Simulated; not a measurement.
# BrI2NLi6, PBE: a self-consistent calculation at fixed positions

Program: an electronic-structure code (development build), plane waves with its own PAW datasets. The cell is strained, with displaced atoms. It was generated, and needn't be a real material.

## Input

Lengths are in Å, energies in eV and positions fractional. Keys for the starting density, mixing and convergence are left out.

```yaml
crystal:
  lattice:
    - [-0.085205, 4.572336, 4.662561]
    - [4.544395, -0.091384, 4.668741]
    - [4.645736, 4.679856, -0.192725]
  atoms:
    - { symbol: Br, position: [0.01667, 0.988873, 0.002869] }
    - { symbol: I, position: [0.757033, 0.757031, 0.751198] }
    - { symbol: I, position: [0.271152, 0.229161, 0.238717] }
    - { symbol: "N", position: [0.494162, 0.493693, 0.504762] }
    - { symbol: Li, position: [0.682317, 0.327753, 0.675643] }
    - { symbol: Li, position: [0.688263, 0.31377, 0.320807] }
    - { symbol: Li, position: [0.332663, 0.67385, 0.300845] }
    - { symbol: Li, position: [0.312424, 0.684629, 0.688638] }
    - { symbol: Li, position: [0.68496, 0.679973, 0.319432] }
    - { symbol: Li, position: [0.317823, 0.309316, 0.684801] }
kpoints:
  mp_grid: { grid: [4, 4, 3], shift: [0.5, 0.0, 0.0] }
magnetization:
  spin_polarized: false
scf:
  occupations: { method: fermi_dirac }
  lower_state_search: "off"
hamiltonian:
  pseudopotentials: { kind: paw }
  xc: pbe
basis:
  ecutwfc: 420
```

## Result

- Free energy: -19429.2372 eV per cell, -1942.9237 eV per atom (its zero depends on the PAW datasets)
- Energy extrapolated to zero smearing: -19429.2372 eV per cell
- Valence electrons: 64
- k-points at the start of the run: 24
- Spin: not polarised

Electrons near each atom are the smooth valence density's integral over a sphere (radii in Å: Br 1.40, I 1.40, N 1.02, Li 1.40). The spheres may overlap, only waves up to 11 Å⁻¹ are summed, and the values aren't ionic charges.

| Atom | Electrons |
|---|---|
| Br 1 | 6.08 |
| I 2 | 15.10 |
| I 3 | 15.10 |
| N 4 | 5.12 |
| Li 5 | 3.54 |
| Li 6 | 3.50 |
| Li 7 | 3.41 |
| Li 8 | 3.35 |
| Li 9 | 3.19 |
| Li 10 | 3.38 |

Long-wave Fourier components of the smooth valence density, as its integral over the cell times exp(-iG·r), in electrons:

| h k l | d, Å | Re | Im |
|---|---|---|---|
| 0 0 1 | 5.567 | -4.07 | 0.03 |
| 0 1 0 | 5.410 | -2.98 | 0.24 |
| 1 0 0 | 5.403 | -6.71 | -0.54 |
| 1 1 1 | 5.274 | -7.47 | -0.50 |
| 1 1 0 | 4.756 | -11.3 | 1.13 |
| 1 0 1 | 4.669 | -11.1 | 0.64 |
| 0 1 1 | 4.635 | -11.0 | -1.22 |
| 0 1 -1 | 3.404 | 29.0 | 1.08 |
| 1 0 -1 | 3.387 | 28.5 | -3.27 |
| 1 1 2 | 3.293 | 27.8 | 0.10 |
| 1 -1 0 | 3.286 | 27.9 | -3.52 |
| 2 1 1 | 3.264 | 27.7 | -2.47 |
| 1 2 1 | 3.256 | 27.4 | 1.05 |
| 1 1 -1 | 2.924 | -0.26 | -0.16 |

This state isn't known to be the ground state.
